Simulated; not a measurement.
# As4Er2Ni8, PBE: a self-consistent calculation at fixed positions

Program: an electronic-structure code (development build), plane waves with its own PAW datasets. The cell is a slab in vacuum. It was generated, and needn't be a real material.

## Input

Lengths are in Å, energies in eV and positions fractional. Keys for the starting density, mixing and convergence are left out.

```yaml
crystal:
  lattice:
    - [8.223026, 0.0, 0.0]
    - [-1.776922, 7.94519, 0.0]
    - [0.0, 0.0, 10.042007]
  atoms:
    - { symbol: As, position: [0.36501, 0.052947, 0.259555] }
    - { symbol: As, position: [0.420348, 0.57033, 0.230066] }
    - { symbol: As, position: [0.935854, 0.626905, 0.252471] }
    - { symbol: As, position: [0.876579, 0.109034, 0.274736] }
    - { symbol: Er, position: [0.055395, 0.932056, 0.103636] }
    - { symbol: Er, position: [0.65791, 0.343397, 0.248607] }
    - { symbol: Ni, position: [0.962329, 0.296118, 0.086087] }
    - { symbol: Ni, position: [0.263585, 0.299105, 0.180226] }
    - { symbol: Ni, position: [0.159918, 0.570461, 0.118362] }
    - { symbol: Ni, position: [0.864997, 0.573177, 0.024634] }
    - { symbol: Ni, position: [0.703367, 0.737963, 0.181329] }
    - { symbol: Ni, position: [0.416225, 0.829244, 0.123039] }
    - { symbol: Ni, position: [0.421528, 0.133279, 0.023168] }
    - { symbol: Ni, position: [0.696445, 0.036044, 0.091422] }
kpoints:
  mp_grid: { grid: [3, 3, 1], shift: [0.0, 0.5, 0.0] }
magnetization:
  spin_polarized: false
scf:
  occupations: { method: fermi_dirac }
  lower_state_search: "off"
hamiltonian:
  pseudopotentials: { kind: paw }
  xc: pbe
basis:
  ecutwfc: 420
```

## Result

- Free energy: -90309.7091 eV per cell, -6450.6935 eV per atom (its zero depends on the PAW datasets)
- Energy extrapolated to zero smearing: -90308.8935 eV per cell
- Valence electrons: 248
- k-points at the start of the run: 5
- Spin: not polarised

Electrons near each atom are the smooth valence density's integral over a sphere (radii in Å: As 1.40, Er 1.40, Ni 1.38). The spheres may overlap, only waves up to 11 Å⁻¹ are summed, and the values aren't ionic charges.

| Atom | Electrons |
|---|---|
| As 1 | 14.02 |
| As 2 | 14.11 |
| As 3 | 14.11 |
| As 4 | 13.99 |
| Er 5 | 19.97 |
| Er 6 | 19.98 |
| Ni 7 | 17.37 |
| Ni 8 | 17.46 |
| Ni 9 | 17.52 |
| Ni 10 | 17.33 |
| Ni 11 | 17.44 |
| Ni 12 | 17.51 |
| Ni 13 | 17.25 |
| Ni 14 | 17.42 |

Long-wave Fourier components of the smooth valence density, as its integral over the cell times exp(-iG·r), in electrons:

| h k l | d, Å | Re | Im |
|---|---|---|---|
| 0 0 1 | 10.042 | 120 | -170 |
| 1 0 0 | 8.025 | 4.55 | 9.30 |
| 0 1 0 | 7.945 | 3.00 | -8.11 |
| 1 -1 0 | 6.386 | -15.9 | -10.9 |
| 1 0 1 | 6.269 | 16.8 | 0.55 |
| 1 0 -1 | 6.269 | 5.16 | -5.34 |
| 0 1 1 | 6.231 | 3.94 | 5.59 |
| 0 1 -1 | 6.231 | 11.8 | -0.63 |
| 1 -1 1 | 5.388 | -15.4 | -2.20 |
| 1 -1 -1 | 5.388 | -19.5 | -2.73 |
| 1 1 0 | 5.115 | -24.9 | 1.35 |
| 0 0 2 | 5.021 | -37.8 | -111 |
| 1 1 1 | 4.558 | -28.5 | 3.33 |
| 1 1 -1 | 4.558 | -31.2 | -1.77 |

This state isn't known to be the ground state.
